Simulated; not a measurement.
# B2O6Li2Hg2, RPBE: a self-consistent calculation at fixed positions

Program: an electronic-structure code (development build), plane waves with its own PAW datasets. The cell is a known structure type with other elements put in, at an estimated volume. It was generated, and needn't be a real material.

## Input

Lengths are in Å, energies in eV and positions fractional. Keys for the starting density, mixing and convergence are left out.

```yaml
crystal:
  lattice:
    - [2.031352, 4.124234, 2.684842]
    - [6.251162, 0.0, 0.0]
    - [-0.033749, 0.132635, -5.369685]
  atoms:
    - { symbol: B, position: [0.1958, 0.734, 0.9317] }
    - { symbol: B, position: [0.8042, 0.266, 0.0683] }
    - { symbol: O, position: [0.3716, 0.8183, 0.8583] }
    - { symbol: O, position: [0.6284, 0.1817, 0.1417] }
    - { symbol: O, position: [0.2702, 0.6993, 0.2222] }
    - { symbol: O, position: [0.7298, 0.3007, 0.7778] }
    - { symbol: Li, position: [0.434, 0.334, 0.367] }
    - { symbol: Li, position: [0.566, 0.666, 0.633] }
    - { symbol: Hg, position: [0.15638, 0.23398, 0.74216] }
    - { symbol: Hg, position: [0.84362, 0.76602, 0.25784] }
    - { symbol: O, position: [0.0426, 0.322, 0.287] }
    - { symbol: O, position: [0.9574, 0.678, 0.713] }
kpoints:
  mp_grid: { grid: [4, 3, 4], shift: [0.5, 0.5, 0.0] }
magnetization:
  spin_polarized: false
scf:
  occupations: { method: fermi_dirac, width: 0.0215 }
  lower_state_search: "off"
hamiltonian:
  pseudopotentials: { kind: paw }
  xc: rpbe
total_charge: 1
basis:
  ecutwfc: 420
```

## Result

- Free energy: -31807.1318 eV per cell, -2650.5943 eV per atom (its zero depends on the PAW datasets)
- Energy extrapolated to zero smearing: -31807.1253 eV per cell
- Valence electrons: 87
- k-points at the start of the run: 24
- Spin: not polarised

Electrons near each atom are the smooth valence density's integral over a sphere (radii in Å: B 1.15, O 0.95, Li 1.40, Hg 1.40). The spheres may overlap, only waves up to 11 Å⁻¹ are summed, and the values aren't ionic charges.

| Atom | Electrons |
|---|---|
| B 1 | 4.81 |
| B 2 | 4.81 |
| O 3 | 5.74 |
| O 4 | 5.74 |
| O 5 | 5.77 |
| O 6 | 5.77 |
| Li 7 | 3.46 |
| Li 8 | 3.46 |
| Hg 9 | 18.43 |
| Hg 10 | 18.43 |
| O 11 | 5.75 |
| O 12 | 5.75 |

Long-wave Fourier components of the smooth valence density, as its integral over the cell times exp(-iG·r), in electrons:

| h k l | d, Å | Re | Im |
|---|---|---|---|
| 0 1 0 | 5.633 | -3.23 | 0.00 |
| 0 0 1 | 4.572 | 4.91 | 0.00 |
| 1 0 -1 | 4.471 | -23.3 | 0.00 |
| 1 1 0 | 4.396 | -13.1 | 0.00 |
| 1 0 0 | 4.189 | 15.7 | 0.00 |
| 0 1 1 | 4.014 | 23.3 | 0.00 |
| 1 1 -1 | 4.013 | -14.3 | 0.00 |
| 0 1 -1 | 3.217 | -12.8 | 0.00 |
| 1 -1 -1 | 3.147 | -8.85 | 0.00 |
| 1 2 0 | 3.021 | -14.8 | 0.00 |
| 1 -1 0 | 2.826 | 4.31 | 0.00 |
| 0 2 0 | 2.817 | -44.9 | 0.00 |
| 1 1 1 | 2.701 | 24.9 | 0.00 |
| 1 2 -1 | 2.700 | 6.56 | 0.00 |

This state isn't known to be the ground state.
